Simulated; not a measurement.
# Np2Fe4, PBE: a self-consistent calculation at fixed positions

Program: an electronic-structure code (development build), plane waves with its own PAW datasets. The cell matches entry 1522347 of the Crystallography Open Database, at 1.042 times its volume per atom.

## Input

Lengths are in Å, energies in eV and positions fractional. Keys for the starting density, mixing and convergence are left out.

```yaml
crystal:
  lattice:
    - [0.0, 3.62208, 3.62208]
    - [3.62208, 0.0, 3.62208]
    - [3.62208, 3.62208, 0.0]
  atoms:
    - { symbol: Np, position: [0.0, 0.0, 0.0] }
    - { symbol: Np, position: [0.25, 0.25, 0.25] }
    - { symbol: Fe, position: [0.625, 0.625, 0.625] }
    - { symbol: Fe, position: [0.125, 0.625, 0.625] }
    - { symbol: Fe, position: [0.625, 0.625, 0.125] }
    - { symbol: Fe, position: [0.625, 0.125, 0.625] }
kpoints:
  mp_grid: { grid: [4, 4, 4], shift: [0.0, 0.0, 0.0] }
magnetization:
  spin_polarized: false
scf:
  occupations: { method: fermi_dirac }
  lower_state_search: "off"
hamiltonian:
  pseudopotentials: { kind: paw }
  xc: pbe
basis:
  ecutwfc: 420
```

## Result

- Free energy: -47049.6515 eV per cell, -7841.6086 eV per atom (its zero depends on the PAW datasets)
- Energy extrapolated to zero smearing: -47049.3306 eV per cell
- Valence electrons: 94
- k-points at the start of the run: 8
- Spin: not polarised

Electrons near each atom are the smooth valence density's integral over a sphere (radii in Å: Np 1.40, Fe 1.40). The spheres may overlap, only waves up to 11 Å⁻¹ are summed, and the values aren't ionic charges.

| Atom | Electrons |
|---|---|
| Np 1 | 12.25 |
| Np 2 | 12.25 |
| Fe 3 | 15.88 |
| Fe 4 | 15.88 |
| Fe 5 | 15.88 |
| Fe 6 | 15.88 |

Long-wave Fourier components of the smooth valence density, as the integral over the cell of the density times exp(-iG·r), in electrons:

| h k l | d, Å | Re | Im |
|---|---|---|---|
| 0 1 0 | 4.182 | -9.37 | 9.37 |
| 1 0 0 | 4.182 | -9.37 | 9.37 |
| 1 1 1 | 4.182 | -9.37 | -9.37 |
| 0 0 1 | 4.182 | -9.37 | 9.37 |
| 1 1 2 | 2.561 | 9.82 | 0.00 |
| 1 2 1 | 2.561 | 9.82 | 0.00 |
| 1 -1 0 | 2.561 | 9.82 | 0.00 |
| 2 1 1 | 2.561 | 9.82 | 0.00 |
| 0 1 -1 | 2.561 | 9.82 | 0.00 |
| 1 0 -1 | 2.561 | 9.82 | 0.00 |
| 0 1 2 | 2.184 | 16.3 | 16.3 |
| 0 2 1 | 2.184 | 16.3 | 16.3 |
| 1 0 2 | 2.184 | 16.3 | 16.3 |
| 1 2 0 | 2.184 | 16.3 | 16.3 |

This state isn't known to be the ground state. Spin polarisation was switched off, and a magnetic state may lie much lower.
